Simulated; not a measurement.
# W2Li2O8Ni, a composed functional: a self-consistent calculation at fixed positions

Program: an electronic-structure code (development build), plane waves with its own PAW datasets. The cell is strained, with displaced atoms. It was generated, and needn't be a real material.

## Input

Lengths are in Å, energies in eV and positions fractional. Keys for the starting density, mixing and convergence are left out.

```yaml
crystal:
  lattice:
    - [5.062383, 0.090859, 0.081343]
    - [-2.389877, 5.143608, -0.011657]
    - [0.285836, 2.275198, 5.418476]
  atoms:
    - { symbol: W, position: [0.263934, 0.532119, 0.663293] }
    - { symbol: W, position: [0.729553, 0.453632, 0.341457] }
    - { symbol: Li, position: [0.024628, 0.083847, 0.243941] }
    - { symbol: Li, position: [0.973255, 0.920152, 0.741609] }
    - { symbol: O, position: [0.965821, 0.24699, 0.93234] }
    - { symbol: O, position: [0.019245, 0.756669, 0.076794] }
    - { symbol: O, position: [0.488564, 0.737607, 0.821364] }
    - { symbol: O, position: [0.490951, 0.252972, 0.194826] }
    - { symbol: O, position: [0.552438, 0.722637, 0.315157] }
    - { symbol: O, position: [0.431748, 0.264699, 0.676493] }
    - { symbol: O, position: [0.052239, 0.734564, 0.532031] }
    - { symbol: O, position: [0.966181, 0.270703, 0.466226] }
    - { symbol: Ni, position: [0.489756, 0.974038, 0.008174] }
kpoints:
  mp_grid: { grid: [4, 4, 4], shift: [0.0, 0.0, 0.0] }
magnetization:
  spin_polarized: false
scf:
  occupations: { method: gaussian, width: 0.203 }
  lower_state_search: "off"
hamiltonian:
  pseudopotentials: { kind: paw }
  xc: { exchange: r2scan, correlation: pbe }
basis:
  ecutwfc: 500
```

## Result

- Free energy: -31600.1601 eV per cell, -2430.7815 eV per atom (its zero depends on the PAW datasets)
- Energy extrapolated to zero smearing: -31600.0807 eV per cell
- Valence electrons: 100
- k-points at the start of the run: 36
- Spin: not polarised

Electrons near each atom are the smooth valence density's integral over a sphere (radii in Å: W 1.40, Li 1.40, O 0.95, Ni 1.38). The spheres may overlap, only waves up to 11 Å⁻¹ are summed, and the values aren't ionic charges.

| Atom | Electrons |
|---|---|
| W 1 | 13.23 |
| W 2 | 13.27 |
| Li 3 | 3.41 |
| Li 4 | 3.29 |
| O 5 | 5.77 |
| O 6 | 5.78 |
| O 7 | 5.77 |
| O 8 | 5.78 |
| O 9 | 5.78 |
| O 10 | 5.78 |
| O 11 | 5.76 |
| O 12 | 5.77 |
| Ni 13 | 17.33 |

Long-wave Fourier components of the smooth valence density, as its integral over the cell times exp(-iG·r), in electrons:

| h k l | d, Å | Re | Im |
|---|---|---|---|
| 0 0 1 | 5.401 | 3.29 | -1.35 |
| 0 1 0 | 4.772 | -3.11 | 1.57 |
| 0 1 1 | 4.572 | 23.4 | 2.55 |
| 1 0 0 | 4.500 | -12.7 | -2.31 |
| 1 -1 0 | 4.429 | -13.7 | 1.81 |
| 1 0 1 | 3.944 | 3.39 | 1.03 |
| 1 -1 -1 | 3.669 | 3.82 | 1.76 |
| 1 -1 1 | 3.224 | -27.0 | 2.59 |
| 1 0 -1 | 3.115 | -27.9 | -1.15 |
| 0 1 -1 | 3.035 | 24.8 | 3.82 |
| 1 1 1 | 2.885 | -24.9 | -3.27 |
| 0 1 2 | 2.883 | 16.7 | 0.03 |
| 1 -2 -1 | 2.739 | -23.4 | 2.43 |
| 1 1 0 | 2.716 | -3.93 | -2.80 |

This state isn't known to be the ground state.
